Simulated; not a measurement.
# Na2Al2Y, a composed functional: a self-consistent calculation at fixed positions

Program: an electronic-structure code (development build), plane waves with its own PAW datasets. The cell is a known structure type with other elements put in, at an estimated volume, with no exact symmetry. It was generated, and needn't be a real material.

## Input

Lengths are in Å, energies in eV and positions fractional. Keys for the starting density, mixing and convergence are left out.

```yaml
crystal:
  lattice:
    - [4.54267052, 0.05889971, 0.05745643]
    - [-2.2203258, 3.84629769, -0.07268013]
    - [0.09013599, -0.07961666, 6.92027537]
  atoms:
    - { symbol: Na, position: [0.332191, 0.679064, 0.257027] }
    - { symbol: Na, position: [0.649061, 0.334652, 0.73147] }
    - { symbol: Al, position: [0.34523, 0.661241, 0.647297] }
    - { symbol: Al, position: [0.66365, 0.325645, 0.352839] }
    - { symbol: "Y", position: [0.995322, 0.000813, 0.006059] }
kpoints:
  mp_grid: { grid: [3, 3, 2], shift: [0, 0, 0] }
magnetization:
  spin_polarized: false
scf:
  occupations: { method: fermi_dirac }
hamiltonian:
  pseudopotentials: { kind: paw }
  xc:
    exchange: hjs_pbesol
    correlation: pbesol
    exx: { coeff: 0.303, omega: 0.22 }
basis:
  ecutwfc: 420
```

## Result

The hybrid ran on the mesh above. Its free energy and density were then corrected to a 5×5×3 mesh, by adding the change that a PBEsol run showed between the two meshes.

- Free energy: -7830.9660 eV per cell, -1566.1932 eV per atom (its zero depends on the PAW datasets)
- Valence electrons: 35
- k-points at the start of the run: 10
- Spin: not polarised

Electrons near each atom are the smooth valence density's integral over a sphere (radii in Å: Na 1.40, Al 1.40, Y 1.40). The spheres may overlap, only waves up to 11 Å⁻¹ are summed, and the values aren't ionic charges.

| Atom | Electrons |
|---|---|
| Na 1 | 8.64 |
| Na 2 | 8.64 |
| Al 3 | 1.83 |
| Al 4 | 1.85 |
| Y 5 | 8.67 |

Long-wave Fourier components of the smooth valence density, as its integral over the cell times exp(-iG·r), in electrons:

| h k l | d, Å | Re | Im |
|---|---|---|---|
| 0 0 1 | 6.917 | 5.10 | -0.41 |
| 1 0 0 | 3.963 | -2.50 | -0.22 |
| 0 1 0 | 3.874 | -1.32 | 0.20 |
| 1 -1 0 | 3.873 | -1.46 | -0.41 |
| 0 0 2 | 3.459 | -8.24 | -1.45 |
| 1 0 1 | 3.455 | -3.62 | -1.15 |
| 1 -1 1 | 3.429 | 17.7 | 1.79 |
| 1 0 -1 | 3.423 | 17.5 | 0.70 |
| 0 1 -1 | 3.414 | -4.39 | 1.19 |
| 0 1 1 | 3.347 | 17.7 | -0.36 |
| 1 -1 -1 | 3.331 | -4.50 | -0.45 |
| 1 -1 2 | 2.624 | 8.85 | 0.51 |
| 1 0 2 | 2.620 | 12.5 | 0.88 |
| 0 1 -2 | 2.610 | 11.7 | -0.56 |

This state isn't known to be the ground state.
